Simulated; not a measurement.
# F6FeSn, r2SCAN: a self-consistent calculation at fixed positions

Program: an electronic-structure code (development build), plane waves with its own PAW datasets. The cell matches entry 1537432 of the Crystallography Open Database, at 1.008 times its volume per atom.

## Input

Lengths are in Å, energies in eV and positions fractional. Keys for the starting density, mixing and convergence are left out.

```yaml
crystal:
  lattice:
    - [5.284591, 0.0, 0.0]
    - [-2.642295, 4.576596, 0.0]
    - [-2.642295, 1.525532, 4.700649]
  atoms:
    - { symbol: F, position: [0.421, 0.981, 0.249] }
    - { symbol: F, position: [0.019, 0.191, 0.249] }
    - { symbol: F, position: [0.809, 0.579, 0.249] }
    - { symbol: F, position: [0.579, 0.019, 0.751] }
    - { symbol: F, position: [0.981, 0.809, 0.751] }
    - { symbol: F, position: [0.191, 0.421, 0.751] }
    - { symbol: Fe, position: [0.5, 0.5, 0.5] }
    - { symbol: Sn, position: [0.0, 0.0, 0.0] }
kpoints:
  mp_grid: { grid: [4, 4, 4], shift: [0.0, 0.0, 0.0] }
magnetization:
  spin_polarized: false
scf:
  occupations: { method: fermi_dirac }
  lower_state_search: "off"
hamiltonian:
  pseudopotentials: { kind: paw }
  xc: r2scan
basis:
  ecutwfc: 500
```

## Result

- Free energy: -15381.2000 eV per cell, -1922.6500 eV per atom (its zero depends on the PAW datasets)
- Energy extrapolated to zero smearing: -15381.1991 eV per cell
- Valence electrons: 72
- k-points at the start of the run: 14
- Spin: not polarised

Electrons near each atom are the smooth valence density's integral over a sphere (radii in Å: F 0.96, Fe 1.40, Sn 1.40). The spheres may overlap, only waves up to 11 Å⁻¹ are summed, and the values aren't ionic charges.

| Atom | Electrons |
|---|---|
| F 1 | 6.70 |
| F 2 | 6.70 |
| F 3 | 6.70 |
| F 4 | 6.70 |
| F 5 | 6.70 |
| F 6 | 6.70 |
| Fe 7 | 14.48 |
| Sn 8 | 12.58 |

Long-wave Fourier components of the smooth valence density, as its integral over the cell times exp(-iG·r), in electrons:

| h k l | d, Å | Re | Im |
|---|---|---|---|
| 0 0 1 | 4.701 | -2.64 | 0.00 |
| 1 0 0 | 4.353 | 3.05 | 0.00 |
| 0 1 0 | 4.353 | 3.05 | 0.00 |
| 1 -1 -1 | 4.353 | 3.05 | 0.00 |
| 1 0 -1 | 3.839 | 17.8 | 0.00 |
| 1 -1 0 | 3.839 | 17.8 | 0.00 |
| 0 1 1 | 3.839 | 17.8 | 0.00 |
| 0 1 -1 | 2.793 | 21.9 | 0.00 |
| 1 0 1 | 2.793 | 21.9 | 0.00 |
| 1 -1 -2 | 2.793 | 21.9 | 0.00 |
| 2 -1 -1 | 2.642 | 4.19 | 0.00 |
| 1 1 0 | 2.642 | 4.19 | 0.00 |
| 1 -2 -1 | 2.642 | 4.19 | 0.00 |
| 0 1 2 | 2.401 | -7.86 | 0.00 |

This state isn't known to be the ground state.
